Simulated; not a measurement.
# O10Sr2CsTa3, PBE: a self-consistent calculation at fixed positions

Program: an electronic-structure code (development build), plane waves with its own PAW datasets. The cell is strained, with displaced atoms. It was generated, and needn't be a real material.

## Input

Lengths are in Å, energies in eV and positions fractional. Keys for the starting density, mixing and convergence are left out.

```yaml
crystal:
  lattice:
    - [3.87457999, 0.00336827, 0.15482704]
    - [0.00336827, 3.73749457, 0.01629987]
    - [0.61692163, 0.06494821, 15.58316199]
  atoms:
    - { symbol: O, position: [0.99113232, 0.50537198, 0.25744939] }
    - { symbol: O, position: [0.50053754, 0.99742885, 0.25727958] }
    - { symbol: O, position: [0.00153602, 0.49110487, 0.74354879] }
    - { symbol: O, position: [0.4990195, 0.99285203, 0.74586405] }
    - { symbol: Sr, position: [0.49500054, 0.49694036, 0.14351682] }
    - { symbol: Sr, position: [0.49384891, 0.48926796, 0.85660565] }
    - { symbol: O, position: [0.98458779, 0.01156197, 0.39698993] }
    - { symbol: O, position: [0.98710469, 0.99940123, 0.60631576] }
    - { symbol: Cs, position: [0.50647346, 0.49447537, 0.50073993] }
    - { symbol: Ta, position: [0.01400295, 0.00193804, 0.28183273] }
    - { symbol: Ta, position: [0.00595801, 0.99755088, 0.71703497] }
    - { symbol: O, position: [0.99222053, 0.00137999, 0.13195984] }
    - { symbol: O, position: [0.00238828, 0.99039369, 0.86913477] }
    - { symbol: O, position: [0.99724476, 0.48663032, 0.00042448] }
    - { symbol: O, position: [0.48420892, 0.99982186, 0.00120712] }
    - { symbol: Ta, position: [0.9980754, 0.00503982, 0.99946802] }
kpoints:
  mp_grid: { grid: [5, 5, 2], shift: [0.5, 0.0, 0.0] }
magnetization:
  spin_polarized: false
scf:
  occupations: { method: cold, width: 0.0177 }
  lower_state_search: "off"
hamiltonian:
  pseudopotentials: { kind: paw }
  xc: pbe
basis:
  ecutwfc: 420
```

## Result

- Free energy: -48250.2923 eV per cell, -3015.6433 eV per atom (its zero depends on the PAW datasets)
- Energy extrapolated to zero smearing: -48250.2923 eV per cell
- Valence electrons: 128
- k-points at the start of the run: 26
- Spin: not polarised

Electrons near each atom are the smooth valence density's integral over a sphere (radii in Å: O 0.95, Sr 1.40, Cs 1.40, Ta 1.40). The spheres may overlap, only waves up to 11 Å⁻¹ are summed, and the values aren't ionic charges.

| Atom | Electrons |
|---|---|
| O 1 | 5.90 |
| O 2 | 5.84 |
| O 3 | 5.90 |
| O 4 | 5.83 |
| Sr 5 | 8.12 |
| Sr 6 | 8.12 |
| O 7 | 5.73 |
| O 8 | 5.79 |
| Cs 9 | 6.71 |
| Ta 10 | 12.42 |
| Ta 11 | 12.51 |
| O 12 | 5.71 |
| O 13 | 5.72 |
| O 14 | 5.96 |
| O 15 | 5.86 |
| Ta 16 | 12.43 |

Long-wave Fourier components of the smooth valence density, as the integral over the cell of the density times exp(-iG·r), in electrons:

| h k l | d, Å | Re | Im |
|---|---|---|---|
| 0 0 1 | 15.546 | 20.4 | 0.07 |
| 0 0 2 | 7.773 | -15.6 | 0.01 |
| 0 0 3 | 5.182 | 11.0 | 0.02 |
| 0 0 4 | 3.886 | 24.5 | -0.02 |
| 1 0 0 | 3.865 | 28.6 | -0.28 |
| 1 0 1 | 3.823 | 0.95 | -1.08 |
| 0 1 0 | 3.737 | 28.3 | -1.21 |
| 1 0 -1 | 3.683 | 0.33 | -1.28 |
| 0 1 1 | 3.641 | 0.52 | -0.35 |
| 0 1 -1 | 3.627 | 0.86 | -0.44 |
| 1 0 2 | 3.576 | -5.62 | 0.66 |
| 0 1 2 | 3.379 | -5.34 | -0.96 |
| 0 1 -2 | 3.357 | -5.92 | -1.00 |
| 1 0 -2 | 3.356 | -5.93 | 0.91 |

This state isn't known to be the ground state.
